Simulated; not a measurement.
# BaEr2CoO5, revPBE +U: a self-consistent calculation at fixed positions

Program: an electronic-structure code (development build), plane waves with its own PAW datasets. The cell is a slab in vacuum. It was generated, and needn't be a real material.

## Input

Lengths are in Å, energies in eV and positions fractional. Keys for the starting density, mixing and convergence are left out.

```yaml
crystal:
  lattice:
    - [6.471814, 0.0, 0.0]
    - [0.986906, -3.503435, 0.0]
    - [0.0, 0.0, 21.59760076]
  atoms:
    - { symbol: Ba, position: [0.167074, 0.897508, 0.49411361] }
    - { symbol: Er, position: [0.65038, 0.164385, 0.41705954], spin: 3.0 }
    - { symbol: Er, position: [0.695982, 0.667204, 0.54909102], spin: 3.0 }
    - { symbol: Co, position: [0.399785, 0.268373, 0.59726589], spin: 3.0 }
    - { symbol: O, position: [0.374029, 0.821547, 0.60643777] }
    - { symbol: O, position: [0.534309, 0.273321, 0.51466914] }
    - { symbol: O, position: [0.326353, 0.301129, 0.39356223] }
    - { symbol: O, position: [0.838983, 0.523442, 0.45976088] }
    - { symbol: O, position: [0.049297, 0.482123, 0.59215253] }
kpoints:
  mp_grid: { grid: [3, 5, 1], shift: [0.0, 0.0, 0.0] }
magnetization:
  spin_polarized: true
scf:
  occupations: { method: cold, width: 0.136 }
hamiltonian:
  pseudopotentials: { kind: paw }
  xc: revpbe
  hubbard:
    projectors: all-electron-ortho-atomic
    sites: [{ species: Er, l: f, u_eff: 4.94 }]
efield:
  axis: 3
  dipole_correction: true
basis:
  ecutwfc: 420
```

## Result

- Free energy: -38123.9637 eV per cell, -4235.9960 eV per atom (its zero depends on the PAW datasets)
- Energy extrapolated to zero smearing: -38123.9647 eV per cell
- Valence electrons: 101
- k-points at the start of the run: 8
- Spin: collinear
- Total spin moment of the cell: about 9.0 μB

Electrons near each atom are the smooth valence density's integral over a sphere (radii in Å: Ba 1.40, Er 1.40, Co 1.39, O 0.95). The spheres may overlap, only waves up to 11 Å⁻¹ are summed, and the values aren't ionic charges. The spin moments are the program's own, from other spheres that don't overlap.

| Atom | Electrons | Spin moment, μB |
|---|---|---|
| Ba 1 | 7.42 | 0.00 |
| Er 2 | 20.07 | 2.90 |
| Er 3 | 20.16 | 2.92 |
| Co 4 | 17.35 | 1.98 |
| O 5 | 5.74 | 0.27 |
| O 6 | 5.77 | 0.07 |
| O 7 | 5.54 | 0.02 |
| O 8 | 5.70 | 0.00 |
| O 9 | 5.49 | 0.22 |

Long-wave Fourier components of the smooth valence density, as its integral over the cell times exp(-iG·r), in electrons:

| h k l | d, Å | Re | Im |
|---|---|---|---|
| 0 0 1 | 21.598 | -89.2 | 7.47 |
| 0 0 2 | 10.799 | 58.4 | -12.5 |
| 0 0 3 | 7.199 | -19.8 | 13.7 |
| 1 0 0 | 6.229 | -30.2 | 13.0 |
| 1 0 1 | 5.985 | 34.0 | -16.5 |
| 1 0 -1 | 5.985 | 17.2 | -11.3 |
| 0 0 4 | 5.399 | -13.5 | -11.3 |
| 1 0 2 | 5.396 | -26.7 | 20.3 |
| 1 0 -2 | 5.396 | -0.32 | 11.2 |
| 1 0 3 | 4.711 | 11.1 | -21.5 |
| 1 0 -3 | 4.711 | -13.5 | -10.5 |
| 0 0 5 | 4.319 | 32.4 | 7.20 |
| 1 0 4 | 4.080 | 7.25 | 18.1 |
| 1 0 -4 | 4.080 | 18.9 | 7.06 |

This state isn't known to be the ground state. An open f shell has many self-consistent states, and a run often ends in a higher one.
